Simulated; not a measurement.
# CsZn4As3, PBE: a self-consistent calculation at fixed positions

Program: an electronic-structure code (development build), plane waves with its own PAW datasets. The cell is a crystal's, with a point defect. It was generated, and needn't be a real material.

## Input

Lengths are in Å, energies in eV and positions fractional. Keys for the starting density, mixing and convergence are left out.

```yaml
crystal:
  lattice:
    - [4.252746, -0.046351, 0.084086]
    - [-0.046351, 4.347607, 0.109032]
    - [0.212704, 0.275809, 10.093949]
  atoms:
    - { symbol: Cs, position: [0.985605, 0.97575, 0.517625] }
    - { symbol: Zn, position: [0.956915, 0.529741, 0.162314] }
    - { symbol: Zn, position: [0.520587, 0.976117, 0.135852] }
    - { symbol: As, position: [0.033702, 0.508097, 0.830469] }
    - { symbol: Zn, position: [0.516742, 0.031921, 0.841884] }
    - { symbol: Zn, position: [0.518158, 0.484005, 0.254759] }
    - { symbol: As, position: [0.506537, 0.476855, 0.69889] }
    - { symbol: As, position: [0.98148, 0.005019, 0.999596] }
kpoints:
  mp_grid: { grid: [4, 4, 2], shift: [0.5, 0.5, 0.0] }
magnetization:
  spin_polarized: false
scf:
  occupations: { method: methfessel_paxton, width: 0.1139 }
  lower_state_search: "off"
hamiltonian:
  pseudopotentials: { kind: paw }
  xc: pbe
basis:
  ecutwfc: 420
```

## Result

- Free energy: -33513.4687 eV per cell, -4189.1836 eV per atom (its zero depends on the PAW datasets)
- Energy extrapolated to zero smearing: -33513.4681 eV per cell
- Valence electrons: 102
- k-points at the start of the run: 16
- Spin: not polarised

Electrons near each atom are the smooth valence density's integral over a sphere (radii in Å: Cs 1.40, Zn 1.40, As 1.40). The spheres may overlap, only waves up to 11 Å⁻¹ are summed, and the values aren't ionic charges.

| Atom | Electrons |
|---|---|
| Cs 1 | 6.69 |
| Zn 2 | 11.51 |
| Zn 3 | 11.39 |
| As 4 | 14.06 |
| Zn 5 | 11.28 |
| Zn 6 | 11.55 |
| As 7 | 14.17 |
| As 8 | 14.13 |

Long-wave Fourier components of the smooth valence density, as its integral over the cell times exp(-iG·r), in electrons:

| h k l | d, Å | Re | Im |
|---|---|---|---|
| 0 0 1 | 10.078 | 28.4 | 6.73 |
| 0 0 2 | 5.039 | -19.3 | -7.52 |
| 0 1 0 | 4.342 | -7.16 | -0.41 |
| 1 0 0 | 4.249 | -3.19 | 5.95 |
| 0 1 1 | 4.067 | 16.2 | -1.83 |
| 1 0 1 | 3.975 | 15.0 | 2.54 |
| 0 1 -1 | 3.913 | 7.59 | 3.01 |
| 1 0 -1 | 3.858 | 4.95 | 2.05 |
| 0 1 2 | 3.379 | 39.9 | 4.98 |
| 0 0 3 | 3.359 | -18.8 | -0.67 |
| 1 0 2 | 3.317 | 31.4 | 6.86 |
| 0 1 -2 | 3.206 | 32.3 | -1.34 |
| 1 0 -2 | 3.184 | 21.6 | -7.22 |
| 1 -1 0 | 3.073 | -2.80 | -3.03 |

This state isn't known to be the ground state.
